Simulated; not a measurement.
# S4Cs2Pd3, PBE: a self-consistent calculation at fixed positions

Program: an electronic-structure code (development build), plane waves with its own PAW datasets. The cell is strained, with displaced atoms. It was generated, and needn't be a real material.

## Input

Lengths are in Å, energies in eV and positions fractional. Keys for the starting density, mixing and convergence are left out.

```yaml
crystal:
  lattice:
    - [3.14406, 0.03176, 5.291813]
    - [3.243497, -6.906834, -0.099969]
    - [3.183747, -0.103008, -5.313785]
  atoms:
    - { symbol: S, position: [0.557581, 0.223035, 0.178509] }
    - { symbol: S, position: [0.228673, 0.231173, 0.567658] }
    - { symbol: S, position: [0.414282, 0.798107, 0.769612] }
    - { symbol: S, position: [0.723214, 0.767221, 0.396153] }
    - { symbol: Cs, position: [0.154669, 0.676901, 0.167028] }
    - { symbol: Cs, position: [0.828189, 0.331412, 0.867776] }
    - { symbol: Pd, position: [0.467386, 0.016962, 0.4832] }
    - { symbol: Pd, position: [0.995147, 0.976218, 0.520331] }
    - { symbol: Pd, position: [0.463848, 0.992903, 0.988001] }
kpoints:
  mp_grid: { grid: [4, 3, 4], shift: [0.5, 0.0, 0.5] }
magnetization:
  spin_polarized: false
scf:
  occupations: { method: fermi_dirac }
  lower_state_search: "off"
hamiltonian:
  pseudopotentials: { kind: paw }
  xc: pbe
basis:
  ecutwfc: 420
```

## Result

- Free energy: -35874.0183 eV per cell, -3986.0020 eV per atom (its zero depends on the PAW datasets)
- Energy extrapolated to zero smearing: -35874.0136 eV per cell
- Valence electrons: 96
- k-points at the start of the run: 24
- Spin: not polarised

Electrons near each atom are the smooth valence density's integral over a sphere (radii in Å: S 1.32, Cs 1.40, Pd 1.40). The spheres may overlap, only waves up to 11 Å⁻¹ are summed, and the values aren't ionic charges.

| Atom | Electrons |
|---|---|
| S 1 | 5.37 |
| S 2 | 5.42 |
| S 3 | 5.70 |
| S 4 | 5.41 |
| Cs 5 | 6.70 |
| Cs 6 | 6.71 |
| Pd 7 | 17.42 |
| Pd 8 | 17.44 |
| Pd 9 | 17.79 |

Long-wave Fourier components of the smooth valence density, as the integral over the cell of the density times exp(-iG·r), in electrons:

| h k l | d, Å | Re | Im |
|---|---|---|---|
| 0 1 0 | 6.868 | 46.0 | 1.40 |
| 1 0 -1 | 5.301 | -14.1 | -1.02 |
| 0 1 1 | 5.123 | -14.4 | 0.47 |
| 1 1 0 | 5.050 | -15.8 | -4.03 |
| 1 0 0 | 5.028 | -16.7 | -6.45 |
| 0 0 1 | 5.009 | -13.4 | 0.23 |
| 1 -1 -1 | 4.250 | -22.5 | -0.03 |
| 1 1 -1 | 4.146 | -17.3 | -6.42 |
| 0 2 1 | 3.563 | -19.1 | 3.31 |
| 1 2 0 | 3.508 | -15.5 | -0.25 |
| 1 -1 0 | 3.486 | -17.5 | -8.19 |
| 0 1 -1 | 3.450 | -17.1 | -2.91 |
| 0 2 0 | 3.434 | 21.2 | 3.16 |
| 1 1 1 | 3.163 | 5.41 | -0.41 |

This state isn't known to be the ground state.
